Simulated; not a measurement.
# Sb2Ag2Mg2, HSE06: a self-consistent calculation at fixed positions

Program: an electronic-structure code (development build), plane waves with its own PAW datasets. The cell is strained, with displaced atoms. It was generated, and needn't be a real material.

## Input

Lengths are in Å, energies in eV and positions fractional. Keys for the starting density, mixing and convergence are left out.

```yaml
crystal:
  lattice:
    - [4.629706, -0.007355, 0.080396]
    - [-0.007355, 4.465656, 0.049661]
    - [0.125318, 0.07741, 6.977324]
  atoms:
    - { symbol: Sb, position: [0.268207, 0.265565, 0.733698] }
    - { symbol: Sb, position: [0.772605, 0.771767, 0.24496] }
    - { symbol: Ag, position: [0.785026, 0.268952, 0.999357] }
    - { symbol: Ag, position: [0.283636, 0.769531, 0.037349] }
    - { symbol: Mg, position: [0.271898, 0.237071, 0.3482] }
    - { symbol: Mg, position: [0.781603, 0.744863, 0.669224] }
kpoints:
  mp_grid: { grid: [2, 3, 2], shift: [0, 0, 0] }
magnetization:
  spin_polarized: false
scf:
  occupations: { method: fermi_dirac, width: 0.0713 }
hamiltonian:
  pseudopotentials: { kind: paw }
  xc: hse06
basis:
  ecutwfc: 420
```

## Result

The hybrid ran on the mesh above. Its free energy and density were then corrected to a 4×4×3 mesh, by adding the change that a PBE run showed between the two meshes.

- Free energy: -32014.2723 eV per cell, -5335.7121 eV per atom (its zero depends on the PAW datasets)
- Valence electrons: 88
- k-points at the start of the run: 8
- Spin: not polarised

Electrons near each atom are the smooth valence density's integral over a sphere (radii in Å: Sb 1.40, Ag 1.40, Mg 1.40). The spheres may overlap, only waves up to 11 Å⁻¹ are summed, and the values aren't ionic charges.

| Atom | Electrons |
|---|---|
| Sb 1 | 13.18 |
| Sb 2 | 13.23 |
| Ag 3 | 18.07 |
| Ag 4 | 18.09 |
| Mg 5 | 8.72 |
| Mg 6 | 8.65 |

Long-wave Fourier components of the smooth valence density, as the integral over the cell of the density times exp(-iG·r), in electrons:

| h k l | d, Å | Re | Im |
|---|---|---|---|
| 0 0 1 | 6.973 | 23.8 | -3.50 |
| 1 0 0 | 4.628 | 0.95 | -0.16 |
| 0 1 0 | 4.465 | 0.89 | -0.05 |
| 1 0 1 | 3.920 | 5.24 | 2.78 |
| 0 1 1 | 3.799 | 11.4 | -1.95 |
| 1 0 -1 | 3.794 | -4.48 | 2.30 |
| 0 1 -1 | 3.723 | -11.3 | 5.30 |
| 0 0 2 | 3.486 | 0.24 | -8.20 |
| 1 -1 0 | 3.219 | 6.44 | -0.94 |
| 1 1 0 | 3.207 | -7.49 | -2.62 |
| 1 1 1 | 2.959 | 30.3 | -12.2 |
| 1 -1 1 | 2.932 | -31.8 | 7.16 |
| 1 -1 -1 | 2.913 | -32.7 | 0.81 |
| 1 1 -1 | 2.870 | 31.7 | -5.81 |

This state isn't known to be the ground state.
